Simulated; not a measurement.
# ReO6SrZn, PBE: a self-consistent calculation at fixed positions

Program: an electronic-structure code (development build), plane waves with its own PAW datasets. The cell is a crystal's, with a point defect. It was generated, and needn't be a real material.

## Input

Lengths are in Å, energies in eV and positions fractional. Keys for the starting density, mixing and convergence are left out.

```yaml
crystal:
  lattice:
    - [-0.037835, 5.622658, -0.160635]
    - [5.585959, -0.037835, 0.000776]
    - [2.773506, 2.90767, -3.976422]
  atoms:
    - { symbol: Re, position: [0.503613, 0.510888, 0.991963] }
    - { symbol: O, position: [0.265649, 0.261088, 0.468503] }
    - { symbol: O, position: [0.750066, 0.752205, 0.510696] }
    - { symbol: O, position: [0.236081, 0.287576, 0.002457] }
    - { symbol: O, position: [0.297552, 0.79177, 0.996224] }
    - { symbol: O, position: [0.75592, 0.708116, 0.009207] }
    - { symbol: O, position: [0.715329, 0.218688, 0.996252] }
    - { symbol: Sr, position: [0.265433, 0.756502, 0.494958] }
    - { symbol: Zn, position: [0.003063, 0.007079, 0.985998] }
kpoints:
  mp_grid: { grid: [4, 4, 5], shift: [0.0, 0.5, 0.0] }
magnetization:
  spin_polarized: false
scf:
  occupations: { method: fermi_dirac }
  lower_state_search: "off"
hamiltonian:
  pseudopotentials: { kind: paw }
  xc: pbe
basis:
  ecutwfc: 420
```

## Result

- Free energy: -21135.8001 eV per cell, -2348.4222 eV per atom (its zero depends on the PAW datasets)
- Energy extrapolated to zero smearing: -21135.6896 eV per cell
- Valence electrons: 73
- k-points at the start of the run: 40
- Spin: not polarised

Electrons near each atom are the smooth valence density's integral over a sphere (radii in Å: Re 1.40, O 0.95, Sr 1.40, Zn 1.40). The spheres may overlap, only waves up to 11 Å⁻¹ are summed, and the values aren't ionic charges.

| Atom | Electrons |
|---|---|
| Re 1 | 14.69 |
| O 2 | 5.71 |
| O 3 | 5.68 |
| O 4 | 5.65 |
| O 5 | 5.62 |
| O 6 | 5.71 |
| O 7 | 5.62 |
| Sr 8 | 8.03 |
| Zn 9 | 11.70 |

Long-wave Fourier components of the smooth valence density, as its integral over the cell times exp(-iG·r), in electrons:

| h k l | d, Å | Re | Im |
|---|---|---|---|
| 1 0 1 | 4.685 | -3.41 | 7.16 |
| 0 1 1 | 4.539 | -2.13 | -6.01 |
| 0 1 0 | 4.537 | -1.17 | 6.81 |
| 1 0 0 | 4.433 | -4.11 | -6.27 |
| 1 -1 0 | 3.987 | 23.0 | 1.16 |
| 1 1 1 | 3.933 | 22.4 | -0.26 |
| 0 0 1 | 3.892 | 23.5 | 0.34 |
| 1 -1 1 | 2.844 | 10.8 | 0.74 |
| 1 1 2 | 2.825 | 10.5 | 0.39 |
| 2 0 1 | 2.808 | 12.3 | -0.22 |
| 0 2 1 | 2.793 | 12.9 | -0.63 |
| 1 -1 -1 | 2.729 | 10.6 | 0.33 |
| 1 1 0 | 2.712 | 9.93 | -1.78 |
| 2 -1 1 | 2.437 | 5.40 | -3.26 |

This state isn't known to be the ground state.
